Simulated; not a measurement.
# Tl, PBE: a self-consistent calculation at fixed positions

Program: an electronic-structure code (development build), plane waves with its own PAW datasets. The cell is a known structure type with other elements put in, at an estimated volume. It was generated, and needn't be a real material.

## Input

Lengths are in Å, energies in eV and positions fractional. Keys for the starting density, mixing and convergence are left out.

```yaml
crystal:
  lattice:
    - [0.0, 2.444792, 2.444792]
    - [2.444792, 0.0, 2.444792]
    - [2.444792, 2.444792, 0.0]
  atoms:
    - { symbol: Tl, position: [0.0, 0.0, 0.0] }
kpoints:
  mp_grid: { grid: [6, 6, 6], shift: [0.0, 0.0, 0.0] }
magnetization:
  spin_polarized: false
scf:
  occupations: { method: gaussian, width: 0.0173 }
  lower_state_search: "off"
hamiltonian:
  pseudopotentials: { kind: paw }
  xc: pbe
basis:
  ecutwfc: 420
```

## Result

- Free energy: -11444.1137 eV per cell, -11444.1137 eV per atom (its zero depends on the PAW datasets)
- Energy extrapolated to zero smearing: -11444.1133 eV per cell
- Valence electrons: 13
- k-points at the start of the run: 16
- Spin: not polarised

Electrons near each atom are the smooth valence density's integral over a sphere (radii in Å: Tl 1.40). The spheres may overlap, only waves up to 11 Å⁻¹ are summed, and the values aren't ionic charges.

| Atom | Electrons |
|---|---|
| Tl 1 | 11.24 |

Long-wave Fourier components of the smooth valence density, as its integral over the cell times exp(-iG·r), in electrons:

| h k l | d, Å | Re | Im |
|---|---|---|---|
| 0 1 0 | 2.823 | 6.43 | 0.00 |
| 1 0 0 | 2.823 | 6.43 | 0.00 |
| 1 1 1 | 2.823 | 6.43 | 0.00 |
| 0 0 1 | 2.823 | 6.43 | 0.00 |
| 0 1 1 | 2.445 | 5.32 | 0.00 |
| 1 0 1 | 2.445 | 5.32 | 0.00 |
| 1 1 0 | 2.445 | 5.32 | 0.00 |
| 1 -1 0 | 1.729 | 2.79 | 0.00 |
| 1 2 1 | 1.729 | 2.79 | 0.00 |
| 2 1 1 | 1.729 | 2.79 | 0.00 |
| 0 1 -1 | 1.729 | 2.79 | 0.00 |
| 1 0 -1 | 1.729 | 2.79 | 0.00 |
| 1 1 2 | 1.729 | 2.79 | 0.00 |
| 0 2 1 | 1.474 | 1.80 | 0.00 |

This state isn't known to be the ground state.
